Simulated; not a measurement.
# SnNbCl3, PBE +U with spin-orbit coupling: a self-consistent calculation at fixed positions

Program: an electronic-structure code (development build), plane waves with its own PAW datasets. The cell is a known structure type with other elements put in, then strained and with its atoms displaced. It was generated, and needn't be a real material.

## Input

Lengths are in Å, energies in eV and positions fractional. Keys for the starting density, mixing and convergence are left out.

```yaml
crystal:
  lattice:
    - [4.977877, 0.012969, 0.016124]
    - [0.012969, 5.094695, 0.006059]
    - [0.016124, 0.006059, 5.137495]
  atoms:
    - { symbol: Sn, position: [0.491385, 0.478044, 0.507057] }
    - { symbol: Nb, position: [0.027121, 0.088944, 0.092904], spin: 1, spin_axis: [0.00314, 0.00118, 0.99999] }
    - { symbol: Cl, position: [0.511349, 0.496115, 0.058208] }
    - { symbol: Cl, position: [0.011872, 0.50234, 0.554844] }
    - { symbol: Cl, position: [0.507306, 0.99624, 0.465376] }
kpoints:
  mp_grid: { grid: [4, 4, 4], shift: [0.5, 0.0, 0.5] }
magnetization:
  noncollinear: true
  spin_orbit: true
scf:
  occupations: { method: fermi_dirac }
hamiltonian:
  pseudopotentials: { kind: paw_fr }
  xc: pbe
  hubbard:
    projectors: all-electron-ortho-atomic
    sites: [{ species: Nb, l: d, u_eff: 2.29 }]
basis:
  ecutwfc: 420
```

## Result

- Free energy: -13815.5646 eV per cell, -2763.1129 eV per atom (its zero depends on the PAW datasets)
- Energy extrapolated to zero smearing: -13815.5543 eV per cell
- Valence electrons: 48
- k-points at the start of the run: 64
- Spin: spinor wavefunctions
- Total spin moment of the cell: about (-0.3, 2.8, 2.9) μB

Electrons near each atom are the smooth valence density's integral over a sphere (radii in Å: Sn 1.40, Nb 1.40, Cl 1.28). The spheres may overlap, only waves up to 11 Å⁻¹ are summed, and the values aren't ionic charges. The spin moments are the program's own, under a smooth weight round each atom that overlaps its neighbours', so an atom can show some of a neighbour's spin and they needn't add up to the total.

| Atom | Electrons | Spin moment (x, y, z), μB |
|---|---|---|
| Sn 1 | 12.47 | 0.00, 0.00, 0.00 |
| Nb 2 | 11.07 | -0.17, 1.60, 1.64 |
| Cl 3 | 6.32 | 0.00, 0.02, 0.02 |
| Cl 4 | 6.31 | 0.00, 0.02, 0.03 |
| Cl 5 | 6.29 | 0.00, 0.01, 0.01 |

Eigenvalues of the Hubbard occupation matrices (spin and orbital together):

- Nb 2 4d: 0.02 0.02 0.02 0.03 0.04 0.06 0.98 0.98 0.99 0.99

Long-wave Fourier components of the smooth valence density, as its integral over the cell times exp(-iG·r), in electrons:

| h k l | d, Å | Re | Im |
|---|---|---|---|
| 0 0 1 | 5.137 | -8.27 | -6.33 |
| 0 1 0 | 5.095 | -8.10 | -6.75 |
| 1 0 0 | 4.978 | -6.68 | -2.05 |
| 0 1 1 | 3.622 | 8.32 | -7.62 |
| 0 1 -1 | 3.613 | 13.2 | 2.54 |
| 1 0 1 | 3.586 | 11.6 | -1.22 |
| 1 1 0 | 3.570 | 10.7 | -3.34 |
| 1 0 -1 | 3.564 | 12.4 | 0.61 |
| 1 -1 0 | 3.551 | 12.4 | 2.42 |
| 1 1 1 | 2.940 | 3.33 | -9.77 |
| 1 -1 1 | 2.925 | 8.30 | -2.61 |
| 1 1 -1 | 2.923 | 8.61 | -1.73 |
| 1 -1 -1 | 2.917 | 5.50 | 6.65 |
| 0 0 2 | 2.569 | 15.8 | -8.45 |

This state isn't known to be the ground state.
